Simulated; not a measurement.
# Se8Cu4Cd2Ge2, a composed functional: a self-consistent calculation at fixed positions

Program: an electronic-structure code (development build), plane waves with its own PAW datasets. The cell is a known structure type with other elements put in, then strained and with its atoms displaced. It was generated, and needn't be a real material.

## Input

Lengths are in Å, energies in eV and positions fractional. Keys for the starting density, mixing and convergence are left out.

```yaml
crystal:
  lattice:
    - [7.820146, -0.006857, 0.003017]
    - [-0.005844, 6.698035, -0.001479]
    - [0.002471, -0.001421, 6.438055]
  atoms:
    - { symbol: Se, position: [0.245635, 0.35012, 0.363988] }
    - { symbol: Se, position: [0.262032, 0.703211, 0.902626] }
    - { symbol: Se, position: [0.840049, 0.368562, 0.331458] }
    - { symbol: Se, position: [0.757406, 0.646665, 0.874408] }
    - { symbol: Se, position: [0.000133, 0.183099, 0.8617] }
    - { symbol: Se, position: [0.489671, 0.814014, 0.304024] }
    - { symbol: Cu, position: [0.268338, 0.315884, 0.991991] }
    - { symbol: Cu, position: [0.21149, 0.682906, 0.485707] }
    - { symbol: Cu, position: [0.754118, 0.332782, 0.97692] }
    - { symbol: Cu, position: [0.77205, 0.667639, 0.495129] }
    - { symbol: Se, position: [0.963199, 0.838255, 0.365063] }
    - { symbol: Se, position: [0.518949, 0.157517, 0.921716] }
    - { symbol: Cd, position: [0.000686, 0.879542, 0.977137] }
    - { symbol: Cd, position: [0.493198, 0.151099, 0.474162] }
    - { symbol: Ge, position: [0.98989, 0.179034, 0.523685] }
    - { symbol: Ge, position: [0.504932, 0.756054, 0.978141] }
kpoints:
  mp_grid: { grid: [3, 3, 3], shift: [0.0, 0.5, 0.0] }
magnetization:
  spin_polarized: false
scf:
  occupations: { method: fermi_dirac }
  lower_state_search: "off"
hamiltonian:
  pseudopotentials: { kind: paw }
  xc: { exchange: { pbe: 0.84, b88: 0.16 }, correlation: lda }
total_charge: 1
basis:
  ecutwfc: 420
```

## Result

- Free energy: -96002.0736 eV per cell, -6000.1296 eV per atom (its zero depends on the PAW datasets)
- Energy extrapolated to zero smearing: -96001.9771 eV per cell
- Valence electrons: 271
- k-points at the start of the run: 14
- Spin: not polarised

Electrons near each atom are the smooth valence density's integral over a sphere (radii in Å: Se 1.40, Cu 1.40, Cd 1.40, Ge 1.40). The spheres may overlap, only waves up to 11 Å⁻¹ are summed, and the values aren't ionic charges.

| Atom | Electrons |
|---|---|
| Se 1 | 15.19 |
| Se 2 | 15.59 |
| Se 3 | 15.38 |
| Se 4 | 15.42 |
| Se 5 | 15.67 |
| Se 6 | 15.36 |
| Cu 7 | 18.60 |
| Cu 8 | 18.48 |
| Cu 9 | 19.06 |
| Cu 10 | 18.93 |
| Se 11 | 15.47 |
| Se 12 | 15.20 |
| Cd 13 | 19.24 |
| Cd 14 | 18.74 |
| Ge 15 | 13.44 |
| Ge 16 | 13.85 |

Long-wave Fourier components of the smooth valence density, as its integral over the cell times exp(-iG·r), in electrons:

| h k l | d, Å | Re | Im |
|---|---|---|---|
| 1 0 0 | 7.820 | 12.9 | 2.70 |
| 0 1 0 | 6.698 | -6.62 | 2.21 |
| 0 0 1 | 6.438 | 13.1 | -7.13 |
| 1 -1 0 | 5.091 | 0.70 | -6.88 |
| 1 1 0 | 5.083 | -2.09 | -3.67 |
| 1 0 1 | 4.972 | -13.8 | 6.10 |
| 1 0 -1 | 4.968 | -5.38 | -3.62 |
| 0 1 -1 | 4.643 | -1.55 | -16.4 |
| 0 1 1 | 4.641 | 6.52 | -9.20 |
| 1 -1 1 | 3.995 | 12.7 | 7.92 |
| 1 -1 -1 | 3.992 | 4.66 | -3.24 |
| 1 1 1 | 3.990 | 26.2 | 1.47 |
| 1 1 -1 | 3.989 | 17.6 | -21.5 |
| 2 0 0 | 3.910 | -3.21 | 21.3 |

This state isn't known to be the ground state.
